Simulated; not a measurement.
# CdNi2O6, r2SCAN +U: a self-consistent calculation at fixed positions

Program: an electronic-structure code (development build), plane waves with its own PAW datasets. The cell is a known structure type with other elements put in, then strained and with its atoms displaced. It was generated, and needn't be a real material.

## Input

Lengths are in Å, energies in eV and positions fractional. Keys for the starting density, mixing and convergence are left out.

```yaml
crystal:
  lattice:
    - [4.641736, -0.053508, 0.002695]
    - [-2.367207, 4.106033, -0.004074]
    - [0.002717, -0.003174, 4.610028]
  atoms:
    - { symbol: Cd, position: [0.014601, 0.033403, 0.999853] }
    - { symbol: Ni, position: [0.353272, 0.705503, 0.493381] }
    - { symbol: Ni, position: [0.698228, 0.364224, 0.512934] }
    - { symbol: O, position: [0.621588, 0.007868, 0.288489] }
    - { symbol: O, position: [0.01844, 0.628017, 0.276906] }
    - { symbol: O, position: [0.367523, 0.364037, 0.309093] }
    - { symbol: O, position: [0.00511, 0.359225, 0.726351] }
    - { symbol: O, position: [0.389132, 0.993275, 0.694724] }
    - { symbol: O, position: [0.61432, 0.645124, 0.681546] }
kpoints:
  mp_grid: { grid: [5, 5, 4], shift: [0.0, 0.5, 0.5] }
magnetization:
  spin_polarized: true
scf:
  occupations: { method: fermi_dirac }
hamiltonian:
  pseudopotentials: { kind: paw }
  xc: r2scan
  hubbard:
    projectors: all-electron-ortho-atomic
    sites:
      - { species: Ni, l: d, u_eff: 2.84 }
      - { species: O, l: p, u_eff: 0.0 }
    v: [{ species: [Ni, O], l: [d, p], v: 1.37, r_cut: 1.903 }]
basis:
  ecutwfc: 500
```

## Result

- Free energy: -23357.5452 eV per cell, -2595.2828 eV per atom (its zero depends on the PAW datasets)
- Energy extrapolated to zero smearing: -23357.5028 eV per cell
- Valence electrons: 92
- k-points at the start of the run: 50
- Spin: collinear
- Total spin moment of the cell: about 2.0 μB

Electrons near each atom are the smooth valence density's integral over a sphere (radii in Å: Cd 1.40, Ni 1.38, O 0.95). The spheres may overlap, only waves up to 11 Å⁻¹ are summed, and the values aren't ionic charges. The spin moments are the program's own, from other spheres that don't overlap.

| Atom | Electrons | Spin moment, μB |
|---|---|---|
| Cd 1 | 18.83 | 0.04 |
| Ni 2 | 21.54 | 0.26 |
| Ni 3 | 20.27 | 0.09 |
| O 4 | 5.79 | 0.11 |
| O 5 | 5.74 | 0.19 |
| O 6 | 5.68 | 0.26 |
| O 7 | 5.72 | 0.36 |
| O 8 | 5.85 | 0.23 |
| O 9 | 5.83 | 0.22 |

Long-wave Fourier components of the smooth valence density, as its integral over the cell times exp(-iG·r), in electrons:

| h k l | d, Å | Re | Im |
|---|---|---|---|
| 0 0 1 | 4.610 | -23.3 | 0.32 |
| 0 1 0 | 4.079 | -1.64 | -0.32 |
| 1 -1 0 | 4.074 | -5.71 | 2.81 |
| 1 0 0 | 3.995 | -2.86 | -0.08 |
| 0 1 -1 | 3.057 | 25.1 | -5.70 |
| 1 -1 1 | 3.055 | 27.4 | 2.59 |
| 0 1 1 | 3.053 | 27.5 | -6.10 |
| 1 -1 -1 | 3.050 | 28.2 | 2.04 |
| 1 0 1 | 3.019 | 26.8 | -3.24 |
| 1 0 -1 | 3.018 | 30.6 | -2.65 |
| 1 -2 0 | 2.370 | 22.7 | 9.74 |
| 1 1 0 | 2.323 | 21.7 | -11.5 |
| 2 -1 0 | 2.320 | 24.3 | -1.99 |
| 0 0 2 | 2.305 | 16.1 | -1.66 |

This state isn't known to be the ground state.
